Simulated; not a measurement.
# In8Si8Gd4, a composed functional: a self-consistent calculation at fixed positions

Program: an electronic-structure code (development build), plane waves with its own PAW datasets. The cell is a crystal's, with a point defect. It was generated, and needn't be a real material.

## Input

Lengths are in Å, energies in eV and positions fractional. Keys for the starting density, mixing and convergence are left out.

```yaml
crystal:
  lattice:
    - [-2.198874, 2.199058, 5.679603]
    - [8.821931, 0.007932, 0.007172]
    - [0.007932, 8.818115, -0.005408]
  atoms:
    - { symbol: In, position: [0.73502, 0.183391, 0.328195] }
    - { symbol: Si, position: [0.728106, 0.657065, 0.278864] }
    - { symbol: Si, position: [0.821186, 0.200049, 0.83451] }
    - { symbol: Si, position: [0.761098, 0.708185, 0.818008] }
    - { symbol: Si, position: [0.248488, 0.319662, 0.152028] }
    - { symbol: Si, position: [0.341063, 0.830799, 0.143601] }
    - { symbol: Si, position: [0.272362, 0.336524, 0.701157] }
    - { symbol: Si, position: [0.201308, 0.799227, 0.683128] }
    - { symbol: In, position: [0.530445, 0.147919, 0.647764] }
    - { symbol: In, position: [0.500218, 0.615801, 0.645746] }
    - { symbol: Si, position: [0.495045, 0.1378, 0.11638] }
    - { symbol: In, position: [0.488357, 0.67201, 0.1537] }
    - { symbol: In, position: [0.45057, 0.369734, 0.888426] }
    - { symbol: In, position: [0.526816, 0.855451, 0.885944] }
    - { symbol: In, position: [0.563162, 0.39653, 0.369393] }
    - { symbol: In, position: [0.465602, 0.903413, 0.378951] }
    - { symbol: Gd, position: [0.018717, 0.016228, 0.029941] }
    - { symbol: Gd, position: [0.996574, 0.493195, 0.015342] }
    - { symbol: Gd, position: [0.01122, 0.979951, 0.545793] }
    - { symbol: Gd, position: [0.960113, 0.44516, 0.501719] }
kpoints:
  mp_grid: { grid: [3, 3, 3], shift: [0.0, 0.0, 0.0] }
magnetization:
  spin_polarized: false
scf:
  occupations: { method: fermi_dirac, width: 0.047 }
  lower_state_search: "off"
hamiltonian:
  pseudopotentials: { kind: paw }
  xc: { exchange: rpbe, correlation: vwn5 }
basis:
  ecutwfc: 420
```

## Result

- Free energy: -88152.6922 eV per cell, -4407.6346 eV per atom (its zero depends on the PAW datasets)
- Energy extrapolated to zero smearing: -88152.6335 eV per cell
- Valence electrons: 208
- k-points at the start of the run: 14
- Spin: not polarised

Electrons near each atom are the smooth valence density's integral over a sphere (radii in Å: In 1.40, Si 1.40, Gd 1.40). The spheres may overlap, only waves up to 11 Å⁻¹ are summed, and the values aren't ionic charges.

| Atom | Electrons |
|---|---|
| In 1 | 12.00 |
| Si 2 | 3.81 |
| Si 3 | 3.29 |
| Si 4 | 3.64 |
| Si 5 | 3.58 |
| Si 6 | 4.53 |
| Si 7 | 3.73 |
| Si 8 | 3.31 |
| In 9 | 11.70 |
| In 10 | 11.76 |
| Si 11 | 3.31 |
| In 12 | 12.30 |
| In 13 | 12.01 |
| In 14 | 12.06 |
| In 15 | 11.95 |
| In 16 | 11.85 |
| Gd 17 | 15.87 |
| Gd 18 | 15.88 |
| Gd 19 | 15.91 |
| Gd 20 | 15.92 |

Long-wave Fourier components of the smooth valence density, as its integral over the cell times exp(-iG·r), in electrons:

| h k l | d, Å | Re | Im |
|---|---|---|---|
| 0 1 0 | 8.229 | -2.30 | -7.10 |
| 0 0 1 | 8.225 | -4.83 | -1.27 |
| 0 1 1 | 6.242 | -4.68 | 11.5 |
| 1 0 1 | 5.743 | 12.7 | -13.7 |
| 1 -1 0 | 5.743 | -4.89 | 9.40 |
| 1 0 0 | 5.683 | -18.7 | 11.2 |
| 0 1 -1 | 5.468 | -2.46 | 8.51 |
| 1 -1 1 | 5.459 | 16.2 | 25.9 |
| 1 1 1 | 4.203 | -21.8 | -7.19 |
| 1 -1 -1 | 4.202 | 8.55 | -1.07 |
| 0 2 0 | 4.114 | 28.3 | 13.7 |
| 0 0 2 | 4.112 | 29.4 | -1.21 |
| 1 -2 0 | 4.110 | 36.5 | -7.68 |
| 1 0 2 | 4.109 | 35.6 | -26.0 |

This state isn't known to be the ground state.
